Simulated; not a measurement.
# Cu4Si2Mg2S8, a composed functional: a self-consistent calculation at fixed positions

Program: an electronic-structure code (development build), plane waves with its own PAW datasets. The cell is disordered. It was generated, and needn't be a real material.

## Input

Lengths are in Å, energies in eV and positions fractional. Keys for the starting density, mixing and convergence are left out.

```yaml
crystal:
  lattice:
    - [7.329176, 1.250221, -0.840263]
    - [0.724475, 6.484201, 0.497937]
    - [0.356045, 1.122278, 6.660865]
  atoms:
    - { symbol: Cu, position: [0.410487, 0.96298, 0.520791] }
    - { symbol: Cu, position: [0.419009, 0.31092, 0.161952] }
    - { symbol: Cu, position: [0.721089, 0.217848, 0.907907] }
    - { symbol: Cu, position: [0.777872, 0.451463, 0.21403] }
    - { symbol: Si, position: [0.432097, 0.456713, 0.606582] }
    - { symbol: Si, position: [0.375584, 0.974473, 0.003051] }
    - { symbol: Mg, position: [0.051376, 0.850761, 0.10669] }
    - { symbol: Mg, position: [0.050083, 0.12253, 0.680328] }
    - { symbol: S, position: [0.792552, 0.813342, 0.82357] }
    - { symbol: S, position: [0.690303, 0.881317, 0.218315] }
    - { symbol: S, position: [0.715256, 0.610072, 0.564853] }
    - { symbol: S, position: [0.122411, 0.476298, 0.421451] }
    - { symbol: S, position: [0.690352, 0.156021, 0.525773] }
    - { symbol: S, position: [0.94624, 0.833124, 0.493871] }
    - { symbol: S, position: [0.188882, 0.665502, 0.797115] }
    - { symbol: S, position: [0.528392, 0.638382, 0.874232] }
kpoints:
  mp_grid: { grid: [3, 3, 3], shift: [0.5, 0.5, 0.5] }
magnetization:
  spin_polarized: true
scf:
  occupations: { method: gaussian, width: 0.2423 }
hamiltonian:
  pseudopotentials: { kind: paw }
  xc:
    exchange: { pbe: { weight: 1.0, kappa: 0.507, mu: 0.1083 } }
    correlation: { lyp: 1.0 }
basis:
  ecutwfc: 420
```

## Result

- Free energy: -38372.2881 eV per cell, -2398.2680 eV per atom (its zero depends on the PAW datasets)
- Energy extrapolated to zero smearing: -38372.1723 eV per cell
- Valence electrons: 152
- k-points at the start of the run: 14
- Spin: collinear, with every site's spin moment under 0.01 μB

Electrons near each atom are the smooth valence density's integral over a sphere (radii in Å: Cu 1.40, Si 1.40, Mg 1.40, S 1.32). The spheres may overlap, only waves up to 11 Å⁻¹ are summed, and the values aren't ionic charges.

| Atom | Electrons |
|---|---|
| Cu 1 | 18.12 |
| Cu 2 | 18.07 |
| Cu 3 | 18.23 |
| Cu 4 | 18.08 |
| Si 5 | 3.00 |
| Si 6 | 2.90 |
| Mg 7 | 8.86 |
| Mg 8 | 8.81 |
| S 9 | 5.18 |
| S 10 | 5.17 |
| S 11 | 5.20 |
| S 12 | 5.17 |
| S 13 | 5.20 |
| S 14 | 5.28 |
| S 15 | 5.20 |
| S 16 | 5.25 |

Long-wave Fourier components of the smooth valence density, as its integral over the cell times exp(-iG·r), in electrons:

| h k l | d, Å | Re | Im |
|---|---|---|---|
| 1 0 0 | 7.175 | -16.9 | 21.6 |
| 0 0 1 | 6.523 | 3.79 | -7.96 |
| 0 1 0 | 6.087 | 5.41 | -16.0 |
| 1 1 0 | 5.463 | 10.4 | 2.51 |
| 0 1 1 | 5.182 | -21.2 | 6.57 |
| 1 0 -1 | 5.095 | -1.86 | 9.85 |
| 1 0 1 | 4.596 | 3.22 | 21.8 |
| 1 1 1 | 4.556 | 32.4 | 32.6 |
| 1 -1 0 | 4.106 | -12.6 | -28.5 |
| 0 1 -1 | 3.961 | -7.72 | -35.8 |
| 1 -1 -1 | 3.917 | 32.5 | -1.62 |
| 1 1 -1 | 3.897 | 20.3 | 8.19 |
| 2 0 0 | 3.588 | -8.53 | 11.8 |
| 2 1 0 | 3.561 | 25.4 | 13.5 |

This state isn't known to be the ground state.
